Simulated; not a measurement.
# HgO2Pb, a composed functional: a self-consistent calculation at fixed positions

Program: an electronic-structure code (development build), plane waves with its own PAW datasets. The cell is a known structure type with other elements put in, at an estimated volume. It was generated, and needn't be a real material.

## Input

Lengths are in Å, energies in eV and positions fractional. Keys for the starting density, mixing and convergence are left out.

```yaml
crystal:
  lattice:
    - [3.541352, 0.0, 0.0]
    - [-1.770676, 3.066903, 0.0]
    - [-1.770676, 1.022297, 7.220752]
  atoms:
    - { symbol: Hg, position: [0.0, 0.0, 0.0] }
    - { symbol: O, position: [0.1112, 0.8888, 0.3336] }
    - { symbol: O, position: [0.8888, 0.1112, 0.6664] }
    - { symbol: Pb, position: [0.5, 0.5, 0.5] }
kpoints:
  mp_grid: { grid: [6, 6, 3], shift: [0.5, 0.5, 0.0] }
magnetization:
  spin_polarized: false
scf:
  occupations: { method: fermi_dirac, width: 0.0857 }
  lower_state_search: "off"
hamiltonian:
  pseudopotentials: { kind: paw }
  xc: { exchange: pbe, correlation: lda }
basis:
  ecutwfc: 420
```

## Result

- Free energy: -27059.3061 eV per cell, -6764.8265 eV per atom (its zero depends on the PAW datasets)
- Energy extrapolated to zero smearing: -27059.2748 eV per cell
- Valence electrons: 46
- k-points at the start of the run: 33
- Spin: not polarised

Electrons near each atom are the smooth valence density's integral over a sphere (radii in Å: Hg 1.40, O 0.95, Pb 1.40). The spheres may overlap, only waves up to 11 Å⁻¹ are summed, and the values aren't ionic charges.

| Atom | Electrons |
|---|---|
| Hg 1 | 18.43 |
| O 2 | 5.55 |
| O 3 | 5.55 |
| Pb 4 | 11.91 |

Long-wave Fourier components of the smooth valence density, as its integral over the cell times exp(-iG·r), in electrons:

| h k l | d, Å | Re | Im |
|---|---|---|---|
| 0 0 1 | 7.221 | 0.25 | 0.00 |
| 0 0 2 | 3.610 | 18.1 | 0.00 |
| 1 0 0 | 3.037 | 12.0 | 0.00 |
| 0 1 0 | 3.037 | 12.0 | 0.00 |
| 1 -1 -1 | 3.037 | 12.0 | 0.00 |
| 0 1 1 | 2.951 | 21.2 | 0.00 |
| 1 0 -1 | 2.951 | 21.2 | 0.00 |
| 1 -1 0 | 2.951 | 21.2 | 0.00 |
| 1 0 1 | 2.669 | 10.1 | 0.00 |
| 0 1 -1 | 2.669 | 10.1 | 0.00 |
| 1 -1 -2 | 2.669 | 10.1 | 0.00 |
| 1 0 -2 | 2.503 | -2.90 | 0.00 |
| 1 -1 1 | 2.503 | -2.90 | 0.00 |
| 0 1 2 | 2.503 | -2.90 | 0.00 |

This state isn't known to be the ground state.
